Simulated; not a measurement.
# Ni7Ca3P2, PBE: a self-consistent calculation at fixed positions

Program: an electronic-structure code (development build), plane waves with its own PAW datasets. The cell is a known structure type with other elements put in, then strained and with its atoms displaced. It was generated, and needn't be a real material.

## Input

Lengths are in Å, energies in eV and positions fractional. Keys for the starting density, mixing and convergence are left out.

```yaml
crystal:
  lattice:
    - [5.034011, 0.064367, -0.07492]
    - [-2.461262, 4.533187, 0.090382]
    - [-2.602215, 1.574265, 7.370968]
  atoms:
    - { symbol: Ni, position: [0.000181, 0.998538, 0.017645] }
    - { symbol: Ca, position: [0.527215, 0.508787, 0.483557] }
    - { symbol: Ni, position: [0.963229, 0.077817, 0.321852] }
    - { symbol: Ni, position: [0.938584, 0.545871, 0.315834] }
    - { symbol: Ni, position: [0.478276, 0.097333, 0.28248] }
    - { symbol: Ni, position: [0.021491, 0.925054, 0.701505] }
    - { symbol: Ni, position: [0.621269, 0.000663, 0.690434] }
    - { symbol: Ni, position: [0.052522, 0.431322, 0.698241] }
    - { symbol: P, position: [0.164031, 0.861492, 0.504388] }
    - { symbol: P, position: [0.85535, 0.193661, 0.506418] }
    - { symbol: Ca, position: [0.344881, 0.642828, 0.080355] }
    - { symbol: Ca, position: [0.659318, 0.367341, 0.919742] }
kpoints:
  mp_grid: { grid: [4, 4, 3], shift: [0.0, 0.0, 0.5] }
magnetization:
  spin_polarized: false
scf:
  occupations: { method: fermi_dirac }
  lower_state_search: "off"
hamiltonian:
  pseudopotentials: { kind: paw }
  xc: pbe
basis:
  ecutwfc: 420
```

## Result

- Free energy: -47840.8504 eV per cell, -3986.7375 eV per atom (its zero depends on the PAW datasets)
- Energy extrapolated to zero smearing: -47840.7688 eV per cell
- Valence electrons: 166
- k-points at the start of the run: 26
- Spin: not polarised

Electrons near each atom are the smooth valence density's integral over a sphere (radii in Å: Ni 1.38, Ca 1.40, P 1.39). The spheres may overlap, only waves up to 11 Å⁻¹ are summed, and the values aren't ionic charges.

| Atom | Electrons |
|---|---|
| Ni 1 | 17.47 |
| Ca 2 | 8.78 |
| Ni 3 | 18.68 |
| Ni 4 | 18.39 |
| Ni 5 | 18.03 |
| Ni 6 | 18.51 |
| Ni 7 | 18.52 |
| Ni 8 | 18.33 |
| P 9 | 6.28 |
| P 10 | 7.53 |
| Ca 11 | 8.59 |
| Ca 12 | 8.60 |

Long-wave Fourier components of the smooth valence density, as its integral over the cell times exp(-iG·r), in electrons:

| h k l | d, Å | Re | Im |
|---|---|---|---|
| 0 0 1 | 7.312 | -19.4 | -1.89 |
| 0 1 0 | 4.447 | 29.1 | -11.2 |
| 1 0 0 | 4.353 | 37.2 | 12.2 |
| 1 -1 -1 | 4.306 | 28.6 | -2.57 |
| 0 1 1 | 4.249 | -2.78 | 5.84 |
| 1 0 -1 | 4.148 | 0.21 | -11.7 |
| 1 -1 0 | 4.001 | -5.29 | 1.13 |
| 0 0 2 | 3.656 | -34.7 | -1.42 |
| 1 -1 -2 | 3.475 | 11.9 | -1.53 |
| 0 1 -1 | 3.467 | 10.2 | 1.52 |
| 1 0 1 | 3.433 | -3.50 | -0.44 |
| 0 1 2 | 3.201 | -0.64 | -0.82 |
| 1 0 -2 | 3.149 | -0.85 | -6.24 |
| 1 -1 1 | 3.037 | -1.85 | -1.75 |

This state isn't known to be the ground state.
